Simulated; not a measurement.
# Am2O4, PBE +U: a self-consistent calculation at fixed positions

Program: an electronic-structure code (development build), plane waves with its own PAW datasets. The cell is a known structure type with other elements put in, at an estimated volume. It was generated, and needn't be a real material.

## Input

Lengths are in Å, energies in eV and positions fractional. Keys for the starting density, mixing and convergence are left out.

```yaml
crystal:
  lattice:
    - [2.70180919, 2.70180919, 0.0]
    - [-2.70180919, 2.70180919, 0.0]
    - [0.0, 0.0, 5.40361838]
  atoms:
    - { symbol: Am, position: [0.0, 0.0, 0.0], spin: 5.0 }
    - { symbol: Am, position: [0.5, 0.5, 0.5], spin: 5.0 }
    - { symbol: O, position: [0.5, 0.0, 0.25] }
    - { symbol: O, position: [0.0, 0.5, 0.75] }
    - { symbol: O, position: [0.5, 0.0, 0.75] }
    - { symbol: O, position: [0.0, 0.5, 0.25] }
kpoints:
  mp_grid: { grid: [5, 5, 4], shift: [0.0, 0.0, 0.0] }
magnetization:
  spin_polarized: true
scf:
  occupations: { method: fermi_dirac }
hamiltonian:
  pseudopotentials: { kind: paw }
  xc: pbe
  hubbard:
    projectors: all-electron-ortho-atomic
    sites: [{ species: Am, l: f, u_eff: 7.33 }]
basis:
  ecutwfc: 420
```

## Result

- Free energy: -33501.7709 eV per cell, -5583.6285 eV per atom (its zero depends on the PAW datasets)
- Energy extrapolated to zero smearing: -33501.7157 eV per cell
- Valence electrons: 58
- k-points at the start of the run: 18
- Spin: collinear
- Total spin moment of the cell: about 10.0 μB

Electrons near each atom are the smooth valence density's integral over a sphere (radii in Å: Am 1.40, O 0.95). The spheres may overlap, only waves up to 11 Å⁻¹ are summed, and the values aren't ionic charges. The spin moments are the program's own, from other spheres that don't overlap.

| Atom | Electrons | Spin moment, μB |
|---|---|---|
| Am 1 | 14.45 | 5.24 |
| Am 2 | 14.45 | 5.24 |
| O 3 | 5.67 | -0.40 |
| O 4 | 5.67 | -0.40 |
| O 5 | 5.67 | -0.40 |
| O 6 | 5.67 | -0.40 |

Long-wave Fourier components of the smooth valence density, as the integral over the cell of the density times exp(-iG·r), in electrons:

| h k l | d, Å | Re | Im |
|---|---|---|---|
| 0 1 1 | 3.120 | 18.0 | 0.00 |
| 0 1 -1 | 3.120 | 18.0 | 0.00 |
| 1 0 1 | 3.120 | 18.0 | 0.00 |
| 1 0 -1 | 3.120 | 18.0 | 0.00 |
| 0 0 2 | 2.702 | -1.60 | 0.00 |
| 1 1 0 | 2.702 | -1.60 | 0.00 |
| 1 -1 0 | 2.702 | -1.60 | 0.00 |
| 0 2 0 | 1.911 | 19.6 | 0.00 |
| 1 1 2 | 1.911 | 19.6 | 0.00 |
| 1 1 -2 | 1.911 | 19.6 | 0.00 |
| 1 -1 2 | 1.911 | 19.6 | 0.00 |
| 1 -1 -2 | 1.911 | 19.6 | 0.00 |
| 2 0 0 | 1.911 | 19.6 | 0.00 |
| 1 2 1 | 1.629 | 5.47 | 0.00 |

This state isn't known to be the ground state. An open f shell has many self-consistent states, and a run often ends in a higher one.
